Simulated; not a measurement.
# Li2V2O4, PBE: a self-consistent calculation at fixed positions

Program: an electronic-structure code (development build), plane waves with its own PAW datasets. The cell is a known structure type with other elements put in, at an estimated volume. It was generated, and needn't be a real material.

## Input

Lengths are in Å, energies in eV and positions fractional. Keys for the starting density, mixing and convergence are left out.

```yaml
crystal:
  lattice:
    - [2.83264672, 0.0, 0.0]
    - [0.0, 4.59320774, 0.0]
    - [0.0, 0.0, 5.80157423]
  symmetry: { detect: false, time_reversal: true }
  atoms:
    - { symbol: Li, position: [0.25, 0.25, 0.125] }
    - { symbol: Li, position: [0.75, 0.75, 0.875] }
    - { symbol: V, position: [0.25, 0.25, 0.643], spin: 2.0 }
    - { symbol: V, position: [0.75, 0.75, 0.357], spin: 2.0 }
    - { symbol: O, position: [0.25, 0.75, 0.136] }
    - { symbol: O, position: [0.75, 0.25, 0.864] }
    - { symbol: O, position: [0.25, 0.75, 0.6] }
    - { symbol: O, position: [0.75, 0.25, 0.4] }
kpoints:
  mp_grid: { grid: [6, 4, 3], shift: [0.0, 0.5, 0.0] }
magnetization:
  spin_polarized: true
  magnetic_field: -92.94
scf:
  occupations: { method: fermi_dirac }
  lower_state_search: standard
hamiltonian:
  pseudopotentials: { kind: paw }
  xc: pbe
basis:
  ecutwfc: 420
```

## Result

- Free energy: -8510.9819 eV per cell, -1063.8727 eV per atom (its zero depends on the PAW datasets)
- Energy extrapolated to zero smearing: -8510.9269 eV per cell
- Valence electrons: 56
- k-points at the start of the run: 36
- Spin: collinear
- Total spin moment of the cell: about 0.0 μB

Electrons near each atom are the smooth valence density's integral over a sphere (radii in Å: Li 1.40, V 1.40, O 0.95). The spheres may overlap, only waves up to 11 Å⁻¹ are summed, and the values aren't ionic charges. The spin moments are the program's own, from other spheres that don't overlap.

| Atom | Electrons | Spin moment, μB |
|---|---|---|
| Li 1 | 3.24 | 0.00 |
| Li 2 | 3.24 | 0.00 |
| V 3 | 12.89 | 1.34 |
| V 4 | 12.89 | -1.34 |
| O 5 | 5.75 | -0.02 |
| O 6 | 5.75 | 0.02 |
| O 7 | 5.72 | -0.01 |
| O 8 | 5.72 | 0.01 |

Long-wave Fourier components of the smooth valence density, as its integral over the cell times exp(-iG·r), in electrons:

| h k l | d, Å | Re | Im |
|---|---|---|---|
| 0 0 1 | 5.802 | -12.1 | 0.00 |
| 0 1 1 | 3.601 | 13.3 | 0.00 |
| 0 1 -1 | 3.601 | -13.3 | 0.00 |
| 0 0 2 | 2.901 | -2.12 | 0.00 |
| 1 0 1 | 2.545 | 7.60 | 0.00 |
| 1 0 -1 | 2.545 | -7.60 | 0.00 |
| 0 1 2 | 2.453 | -2.23 | 0.00 |
| 0 1 -2 | 2.453 | 2.23 | 0.00 |
| 1 1 0 | 2.411 | -2.13 | 0.00 |
| 1 -1 0 | 2.411 | 2.13 | 0.00 |
| 0 2 0 | 2.297 | -31.0 | 0.00 |
| 1 1 1 | 2.226 | 4.76 | 0.00 |
| 1 1 -1 | 2.226 | 4.76 | 0.00 |
| 1 -1 1 | 2.226 | -4.76 | 0.00 |

This state isn't known to be the ground state.
